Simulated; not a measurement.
# O, a composed functional: a self-consistent calculation at fixed positions

Program: an electronic-structure code (development build), plane waves with its own PAW datasets. The system is an isolated atom, molecule or cluster in a periodic box.

## Input

Lengths are in Å, energies in eV and positions fractional. Keys for the starting density, mixing and convergence are left out.

```yaml
crystal:
  lattice:
    - [8.064783, 0.0, 0.0]
    - [0.0, 8.064783, 0.0]
    - [0.0, 0.0, 8.064783]
  atoms:
    - { symbol: O, position: [0.5, 0.5, 0.5], spin: 0.58 }
kpoints:
  mp_grid: { grid: [1, 1, 1], shift: [0.0, 0.0, 0.0] }
magnetization:
  spin_polarized: true
scf:
  occupations: { method: fermi_dirac, width: 0.0522 }
hamiltonian:
  pseudopotentials: { kind: paw }
  xc: { exchange: r2scan, correlation: pbesol }
basis:
  ecutwfc: 500
```

## Result

- Free energy: -564.3045 eV per cell, -564.3045 eV per atom (its zero depends on the PAW datasets)
- Energy extrapolated to zero smearing: -564.3045 eV per cell
- Valence electrons: 6
- k-points at the start of the run: 1 (the crystal's symmetry wasn't imposed)
- Spin: collinear
- Total spin moment of the cell: about 2.0 μB

Electrons near each atom are the smooth valence density's integral over a sphere (radii in Å: O 0.95). The spheres may overlap, only waves up to 11 Å⁻¹ are summed, and the values aren't ionic charges. The spin moments are the program's own, from other spheres that don't overlap.

| Atom | Electrons | Spin moment, μB |
|---|---|---|
| O 1 | 5.05 | 2.00 |

Long-wave Fourier components of the smooth valence density, as its integral over the cell times exp(-iG·r), in electrons:

| h k l | d, Å | Re | Im |
|---|---|---|---|
| 0 0 1 | 8.065 | -5.69 | 0.00 |
| 0 1 0 | 8.065 | -5.70 | 0.00 |
| 1 0 0 | 8.065 | -5.69 | 0.00 |
| 0 1 1 | 5.703 | 5.46 | 0.00 |
| 0 1 -1 | 5.703 | 5.36 | 0.00 |
| 1 0 1 | 5.703 | 5.35 | 0.00 |
| 1 0 -1 | 5.703 | 5.46 | 0.00 |
| 1 1 0 | 5.703 | 5.46 | 0.00 |
| 1 -1 0 | 5.703 | 5.37 | 0.00 |
| 1 1 1 | 4.656 | -5.18 | 0.00 |
| 1 1 -1 | 4.656 | -5.19 | 0.00 |
| 1 -1 1 | 4.656 | -5.02 | 0.00 |
| 1 -1 -1 | 4.656 | -5.20 | 0.00 |
| 0 0 2 | 4.032 | 4.89 | 0.00 |

This state isn't known to be the ground state.
